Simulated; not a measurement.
# DyH2, PBE: a self-consistent calculation at fixed positions

Program: an electronic-structure code (development build), plane waves with its own PAW datasets. The cell is strained, with displaced atoms. It was generated, and needn't be a real material.

## Input

Lengths are in Å, energies in eV and positions fractional. Keys for the starting density, mixing and convergence are left out.

```yaml
crystal:
  lattice:
    - [-0.03882, 2.636787, 2.607756]
    - [2.597241, 0.02226, 2.546676]
    - [2.593469, 2.571935, 0.026033]
  atoms:
    - { symbol: Dy, position: [0.042895, 0.995521, 0.999944] }
    - { symbol: H, position: [0.22255, 0.248516, 0.258385] }
    - { symbol: H, position: [0.795394, 0.68095, 0.802216] }
kpoints:
  mp_grid: { grid: [6, 6, 6], shift: [0.0, 0.0, 0.0] }
magnetization:
  spin_polarized: false
scf:
  occupations: { method: cold, width: 0.2343 }
  lower_state_search: "off"
hamiltonian:
  pseudopotentials: { kind: paw }
  xc: pbe
basis:
  ecutwfc: 420
```

## Result

- Free energy: -10634.7604 eV per cell, -3544.9201 eV per atom (its zero depends on the PAW datasets)
- Energy extrapolated to zero smearing: -10634.7156 eV per cell
- Valence electrons: 22
- k-points at the start of the run: 112
- Spin: not polarised

Electrons near each atom are the smooth valence density's integral over a sphere (radii in Å: Dy 1.40, H 0.66). The spheres may overlap, only waves up to 11 Å⁻¹ are summed, and the values aren't ionic charges.

| Atom | Electrons |
|---|---|
| Dy 1 | 17.96 |
| H 2 | 0.70 |
| H 3 | 0.70 |

Long-wave Fourier components of the smooth valence density, as the integral over the cell of the density times exp(-iG·r), in electrons:

| h k l | d, Å | Re | Im |
|---|---|---|---|
| 1 0 0 | 3.055 | 12.7 | -3.44 |
| 1 1 1 | 2.995 | 12.0 | -3.00 |
| 0 1 0 | 2.959 | 12.2 | 0.29 |
| 0 0 1 | 2.954 | 12.7 | -0.04 |
| 0 1 1 | 2.614 | 10.0 | 0.28 |
| 1 0 1 | 2.592 | 9.66 | -2.70 |
| 1 1 0 | 2.563 | 9.55 | -2.93 |
| 1 -1 0 | 1.855 | 8.29 | -2.53 |
| 2 1 1 | 1.854 | 7.67 | -3.91 |
| 1 0 -1 | 1.842 | 8.36 | -1.97 |
| 1 1 2 | 1.826 | 8.27 | -2.01 |
| 1 2 1 | 1.818 | 8.29 | -1.45 |
| 0 1 -1 | 1.792 | 8.19 | 0.52 |
| 1 -1 -1 | 1.590 | 5.68 | -1.78 |

This state isn't known to be the ground state. Spin polarisation was switched off, and a magnetic state may lie much lower.
